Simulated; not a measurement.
# BaP2Tb2Si2, PBE: a self-consistent calculation at fixed positions

Program: an electronic-structure code (development build), plane waves with its own PAW datasets. The cell is a known structure type with other elements put in, at an estimated volume. It was generated, and needn't be a real material.

## Input

Lengths are in Å, energies in eV and positions fractional. Keys for the starting density, mixing and convergence are left out.

```yaml
crystal:
  lattice:
    - [2.49421432, 4.32010044, 0.0]
    - [-2.49421432, 4.32010044, 0.0]
    - [-2.49421432, 1.44003014, 9.46254073]
  atoms:
    - { symbol: Ba, position: [0.0, 0.0, 0.0] }
    - { symbol: P, position: [0.86439, 0.27122, 0.59317] }
    - { symbol: P, position: [0.13561, 0.72878, 0.40683] }
    - { symbol: Tb, position: [0.42941, 0.14118, 0.28823] }
    - { symbol: Tb, position: [0.57059, 0.85882, 0.71177] }
    - { symbol: Si, position: [0.7579, 0.4842, 0.2737] }
    - { symbol: Si, position: [0.2421, 0.5158, 0.7263] }
kpoints:
  mp_grid: { grid: [4, 4, 2], shift: [0.0, 0.5, 0.5] }
magnetization:
  spin_polarized: true
  magnetic_field: -5.63
scf:
  occupations: { method: fermi_dirac }
hamiltonian:
  pseudopotentials: { kind: paw }
  xc: pbe
basis:
  ecutwfc: 420
```

## Result

- Free energy: -28619.5617 eV per cell, -4088.5088 eV per atom (its zero depends on the PAW datasets)
- Energy extrapolated to zero smearing: -28619.3042 eV per cell
- Valence electrons: 66
- k-points at the start of the run: 10
- Spin: collinear
- Total spin moment of the cell: about -12.0 μB

Electrons near each atom are the smooth valence density's integral over a sphere (radii in Å: Ba 1.40, P 1.39, Tb 1.40, Si 1.40). The spheres may overlap, only waves up to 11 Å⁻¹ are summed, and the values aren't ionic charges. The spin moments are the program's own, from other spheres that don't overlap.

| Atom | Electrons | Spin moment, μB |
|---|---|---|
| Ba 1 | 7.33 | -0.05 |
| P 2 | 4.07 | 0.05 |
| P 3 | 4.07 | 0.05 |
| Tb 4 | 16.75 | -5.80 |
| Tb 5 | 16.75 | -5.80 |
| Si 6 | 3.03 | -0.02 |
| Si 7 | 3.03 | -0.02 |

Long-wave Fourier components of the smooth valence density, as its integral over the cell times exp(-iG·r), in electrons:

| h k l | d, Å | Re | Im |
|---|---|---|---|
| 0 0 1 | 9.463 | -8.40 | 0.00 |
| 0 0 2 | 4.731 | -22.7 | 0.00 |
| 0 1 1 | 4.271 | -16.1 | 0.00 |
| 1 0 0 | 4.271 | -16.0 | 0.00 |
| 1 1 0 | 4.271 | -16.0 | 0.00 |
| 1 0 -1 | 4.133 | 18.2 | 0.00 |
| 1 1 1 | 4.133 | 18.2 | 0.00 |
| 0 1 0 | 4.133 | 18.2 | 0.00 |
| 0 1 2 | 3.690 | -2.16 | 0.00 |
| 1 0 1 | 3.690 | -2.15 | 0.00 |
| 1 1 -1 | 3.690 | -2.15 | 0.00 |
| 0 1 -1 | 3.438 | 18.1 | 0.00 |
| 1 0 -2 | 3.438 | 18.1 | 0.00 |
| 1 1 2 | 3.438 | 18.1 | 0.00 |

This state isn't known to be the ground state. An open f shell has many self-consistent states, and a run often ends in a higher one.
